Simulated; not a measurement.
# Co, PBE: a self-consistent calculation at fixed positions

Program: an electronic-structure code (development build), plane waves with its own PAW datasets. The cell is a known structure type with other elements put in, then strained and with its atoms displaced. It was generated, and needn't be a real material.

## Input

Lengths are in Å, energies in eV and positions fractional. Keys for the starting density, mixing and convergence are left out.

```yaml
crystal:
  lattice:
    - [0.006015, 1.889412, 1.893479]
    - [1.886973, 0.006036, 1.893458]
    - [1.886033, 1.88845, 0.006977]
  atoms:
    - { symbol: Co, position: [0.026859, 0.970121, 0.989571] }
kpoints:
  mp_grid: { grid: [8, 8, 8], shift: [0.0, 0.5, 0.0] }
magnetization:
  spin_polarized: false
scf:
  occupations: { method: cold, width: 0.016 }
  lower_state_search: "off"
hamiltonian:
  pseudopotentials: { kind: paw }
  xc: pbe
basis:
  ecutwfc: 420
```

## Result

- Free energy: -5125.4978 eV per cell, -5125.4978 eV per atom (its zero depends on the PAW datasets)
- Energy extrapolated to zero smearing: -5125.4977 eV per cell
- Valence electrons: 17
- k-points at the start of the run: 256
- Spin: not polarised

Electrons near each atom are the smooth valence density's integral over a sphere (radii in Å: Co 1.39). The spheres may overlap, only waves up to 11 Å⁻¹ are summed, and the values aren't ionic charges.

| Atom | Electrons |
|---|---|
| Co 1 | 16.49 |

Long-wave Fourier components of the smooth valence density, as its integral over the cell times exp(-iG·r), in electrons:

| h k l | d, Å | Re | Im |
|---|---|---|---|
| 1 1 1 | 2.186 | 10.2 | 0.86 |
| 1 0 0 | 2.176 | 10.0 | -1.71 |
| 0 1 0 | 2.176 | 10.0 | 1.90 |
| 0 0 1 | 2.175 | 10.2 | 0.67 |
| 1 1 0 | 1.890 | 9.07 | 0.17 |
| 1 0 1 | 1.886 | 9.00 | -0.93 |
| 0 1 1 | 1.883 | 8.75 | 2.27 |
| 2 1 1 | 1.337 | 6.05 | -0.51 |
| 1 2 1 | 1.337 | 5.84 | 1.63 |
| 1 1 2 | 1.335 | 5.98 | 0.90 |
| 0 1 -1 | 1.333 | 5.98 | 0.73 |
| 1 0 -1 | 1.332 | 5.86 | -1.40 |
| 1 -1 0 | 1.331 | 5.64 | -2.10 |
| 2 2 1 | 1.142 | 4.60 | 0.48 |

This state isn't known to be the ground state.
